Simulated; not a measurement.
# Pb2CuWO6, RPBE +U: a self-consistent calculation at fixed positions

Program: an electronic-structure code (development build), plane waves with its own PAW datasets. The cell is a known structure type with other elements put in, at an estimated volume. It was generated, and needn't be a real material.

## Input

Lengths are in Å, energies in eV and positions fractional. Keys for the starting density, mixing and convergence are left out.

```yaml
crystal:
  lattice:
    - [-2.73320868, 2.73320868, 3.86417997]
    - [2.73320868, -2.73320868, 3.86417997]
    - [2.73320868, 2.73320868, -3.86417997]
  atoms:
    - { symbol: Pb, position: [0.25, 0.75, 0.5] }
    - { symbol: Pb, position: [0.75, 0.25, 0.5] }
    - { symbol: Cu, position: [0.0, 0.0, 0.0] }
    - { symbol: W, position: [0.5, 0.5, 0.0] }
    - { symbol: O, position: [0.26145, 0.26145, 0.5229] }
    - { symbol: O, position: [0.26145, 0.73855, 0.0] }
    - { symbol: O, position: [0.73855, 0.73855, 0.4771] }
    - { symbol: O, position: [0.73855, 0.26145, 0.0] }
    - { symbol: O, position: [0.2596, 0.2596, 0.0] }
    - { symbol: O, position: [0.7404, 0.7404, 0.0] }
kpoints:
  mp_grid: { grid: [4, 4, 5], shift: [0.5, 0.5, 0.0] }
magnetization:
  spin_polarized: false
scf:
  occupations: { method: gaussian, width: 0.1436 }
  lower_state_search: "off"
hamiltonian:
  pseudopotentials: { kind: paw }
  xc: rpbe
  hubbard:
    projectors: all-electron-ortho-atomic
    sites:
      - { species: Cu, l: d, u_eff: 2.1 }
      - { species: W, l: d, u_eff: 2.22 }
basis:
  ecutwfc: 420
```

## Result

- Free energy: -44280.0532 eV per cell, -4428.0053 eV per atom (its zero depends on the PAW datasets)
- Energy extrapolated to zero smearing: -44280.0297 eV per cell
- Valence electrons: 97
- k-points at the start of the run: 26
- Spin: not polarised

Electrons near each atom are the smooth valence density's integral over a sphere (radii in Å: Pb 1.40, Cu 1.40, W 1.40, O 0.95). The spheres may overlap, only waves up to 11 Å⁻¹ are summed, and the values aren't ionic charges.

| Atom | Electrons |
|---|---|
| Pb 1 | 11.78 |
| Pb 2 | 11.78 |
| Cu 3 | 19.17 |
| W 4 | 14.39 |
| O 5 | 5.82 |
| O 6 | 5.82 |
| O 7 | 5.82 |
| O 8 | 5.82 |
| O 9 | 5.81 |
| O 10 | 5.81 |

Eigenvalues of the Hubbard occupation matrices (for one spin):

- Cu 3 3d: 0.85 0.87 0.99 0.99 0.99
- W 4 5d: 0.36 0.36 0.36 0.41 0.41

Long-wave Fourier components of the smooth valence density, as its integral over the cell times exp(-iG·r), in electrons:

| h k l | d, Å | Re | Im |
|---|---|---|---|
| 0 1 0 | 4.463 | 4.46 | 0.00 |
| 0 1 -1 | 4.463 | 4.46 | 0.00 |
| 1 0 0 | 4.463 | 4.46 | 0.00 |
| 1 0 -1 | 4.463 | 4.46 | 0.00 |
| 0 0 1 | 3.865 | 16.8 | 0.00 |
| 1 -1 0 | 3.865 | 16.8 | 0.00 |
| 1 1 -1 | 3.864 | 16.7 | 0.00 |
| 1 -1 1 | 2.733 | 25.5 | 0.00 |
| 1 -1 -1 | 2.733 | 25.5 | 0.00 |
| 0 2 -1 | 2.733 | 25.5 | 0.00 |
| 1 1 0 | 2.733 | 25.5 | 0.00 |
| 1 1 -2 | 2.733 | 25.5 | 0.00 |
| 2 0 -1 | 2.733 | 25.5 | 0.00 |
| 2 -1 -1 | 2.331 | 8.20 | 0.00 |

This state isn't known to be the ground state.
